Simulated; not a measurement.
# Ag2Be4, RPBE: a self-consistent calculation at fixed positions

Program: an electronic-structure code (development build), plane waves with its own PAW datasets. The cell is strained, with displaced atoms. It was generated, and needn't be a real material.

## Input

Lengths are in Å, energies in eV and positions fractional. Keys for the starting density, mixing and convergence are left out.

```yaml
crystal:
  lattice:
    - [-0.005912, 3.206135, 3.057356]
    - [3.157991, 0.015843, 3.035601]
    - [3.232931, 3.25932, -0.059097]
  atoms:
    - { symbol: Ag, position: [0.952709, 0.028393, 0.995148] }
    - { symbol: Ag, position: [0.309098, 0.208903, 0.239202] }
    - { symbol: Be, position: [0.568875, 0.608718, 0.678158] }
    - { symbol: Be, position: [0.111646, 0.662692, 0.594503] }
    - { symbol: Be, position: [0.632725, 0.566155, 0.123307] }
    - { symbol: Be, position: [0.608625, 0.180515, 0.604548] }
kpoints:
  mp_grid: { grid: [5, 5, 5], shift: [0.5, 0.0, 0.5] }
magnetization:
  spin_polarized: false
scf:
  occupations: { method: methfessel_paxton, width: 0.153 }
  lower_state_search: "off"
hamiltonian:
  pseudopotentials: { kind: paw }
  xc: rpbe
basis:
  ecutwfc: 420
```

## Result

- Free energy: -15569.8856 eV per cell, -2594.9809 eV per atom (its zero depends on the PAW datasets)
- Energy extrapolated to zero smearing: -15569.8851 eV per cell
- Valence electrons: 46
- k-points at the start of the run: 63
- Spin: not polarised

Electrons near each atom are the smooth valence density's integral over a sphere (radii in Å: Ag 1.40, Be 1.31). The spheres may overlap, only waves up to 11 Å⁻¹ are summed, and the values aren't ionic charges.

| Atom | Electrons |
|---|---|
| Ag 1 | 18.48 |
| Ag 2 | 18.53 |
| Be 3 | 2.33 |
| Be 4 | 2.14 |
| Be 5 | 2.34 |
| Be 6 | 2.26 |

Long-wave Fourier components of the smooth valence density, as its integral over the cell times exp(-iG·r), in electrons:

| h k l | d, Å | Re | Im |
|---|---|---|---|
| 0 0 1 | 3.726 | 14.1 | -12.6 |
| 1 0 0 | 3.645 | 6.93 | -8.02 |
| 1 1 1 | 3.632 | 13.5 | 15.0 |
| 0 1 0 | 3.611 | 15.9 | -15.4 |
| 1 0 1 | 3.224 | -0.06 | 8.21 |
| 0 1 1 | 3.197 | 0.24 | -6.23 |
| 1 1 0 | 3.075 | 0.83 | 3.05 |
| 1 1 2 | 2.295 | 19.6 | 1.98 |
| 1 -1 0 | 2.246 | 16.4 | -1.44 |
| 1 0 -1 | 2.245 | 18.0 | -1.41 |
| 0 1 -1 | 2.238 | 18.8 | -0.13 |
| 2 1 1 | 2.213 | 17.3 | 0.24 |
| 1 2 1 | 2.188 | 18.5 | 1.81 |
| 1 0 2 | 1.957 | 9.40 | 10.6 |

This state isn't known to be the ground state.
